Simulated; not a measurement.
# Hg7O4Cl4, PBE: a self-consistent calculation at fixed positions

Program: an electronic-structure code (development build), plane waves with its own PAW datasets. The cell is a crystal's, with a point defect. It was generated, and needn't be a real material.

## Input

Lengths are in Å, energies in eV and positions fractional. Keys for the starting density, mixing and convergence are left out.

```yaml
crystal:
  lattice:
    - [0.017932, 6.000447, 0.002862]
    - [2.107371, -2.991183, 5.637269]
    - [7.779246, 0.020537, -5.651327]
  atoms:
    - { symbol: Hg, position: [0.505194, 0.515244, 0.498112] }
    - { symbol: Hg, position: [0.021323, 0.525827, 0.004436] }
    - { symbol: Hg, position: [0.599605, 0.009849, 0.747064] }
    - { symbol: Hg, position: [0.431742, 0.001938, 0.252954] }
    - { symbol: O, position: [0.729518, 0.168252, 0.971688] }
    - { symbol: O, position: [0.564265, 0.818828, 0.536121] }
    - { symbol: O, position: [0.248737, 0.832814, 0.038084] }
    - { symbol: O, position: [0.425437, 0.157791, 0.466635] }
    - { symbol: Cl, position: [0.487136, 0.382313, 0.157313] }
    - { symbol: Cl, position: [0.081763, 0.615012, 0.351761] }
    - { symbol: Cl, position: [0.538479, 0.623082, 0.853624] }
    - { symbol: Cl, position: [0.916286, 0.37639, 0.633506] }
    - { symbol: Hg, position: [0.245171, 0.082985, 0.884289] }
    - { symbol: Hg, position: [0.766678, 0.924231, 0.123163] }
    - { symbol: Hg, position: [0.850554, 0.10474, 0.392255] }
kpoints:
  mp_grid: { grid: [4, 3, 2], shift: [0.0, 0.5, 0.5] }
magnetization:
  spin_polarized: false
scf:
  occupations: { method: fermi_dirac }
  lower_state_search: "off"
hamiltonian:
  pseudopotentials: { kind: paw }
  xc: pbe
basis:
  ecutwfc: 420
```

## Result

- Free energy: -103272.5896 eV per cell, -6884.8393 eV per atom (its zero depends on the PAW datasets)
- Energy extrapolated to zero smearing: -103272.4760 eV per cell
- Valence electrons: 192
- k-points at the start of the run: 12
- Spin: not polarised

Electrons near each atom are the smooth valence density's integral over a sphere (radii in Å: Hg 1.40, O 0.95, Cl 1.28). The spheres may overlap, only waves up to 11 Å⁻¹ are summed, and the values aren't ionic charges.

| Atom | Electrons |
|---|---|
| Hg 1 | 18.80 |
| Hg 2 | 18.80 |
| Hg 3 | 18.61 |
| Hg 4 | 18.78 |
| O 5 | 5.47 |
| O 6 | 5.65 |
| O 7 | 5.66 |
| O 8 | 5.47 |
| Cl 9 | 6.13 |
| Cl 10 | 6.10 |
| Cl 11 | 6.12 |
| Cl 12 | 6.16 |
| Hg 13 | 18.40 |
| Hg 14 | 18.57 |
| Hg 15 | 18.58 |

Long-wave Fourier components of the smooth valence density, as its integral over the cell times exp(-iG·r), in electrons:

| h k l | d, Å | Re | Im |
|---|---|---|---|
| 0 0 1 | 9.269 | 11.4 | -14.1 |
| 0 1 0 | 5.806 | 38.1 | -7.79 |
| 0 1 -1 | 5.641 | 6.49 | 17.0 |
| 1 0 0 | 5.340 | -28.9 | 15.2 |
| 1 -1 0 | 5.321 | -24.2 | 17.9 |
| 1 -1 1 | 4.890 | -12.5 | -14.1 |
| 1 0 -1 | 4.882 | 18.4 | -7.07 |
| 0 0 2 | 4.634 | 19.4 | 14.4 |
| 0 1 1 | 4.420 | 15.2 | 0.44 |
| 1 0 1 | 4.408 | 28.5 | -18.0 |
| 1 -1 -1 | 4.382 | -18.7 | -16.9 |
| 0 1 -2 | 4.209 | -61.9 | -9.55 |
| 1 -1 2 | 3.737 | 27.1 | 1.91 |
| 1 0 -2 | 3.724 | 0.68 | -8.54 |

This state isn't known to be the ground state.
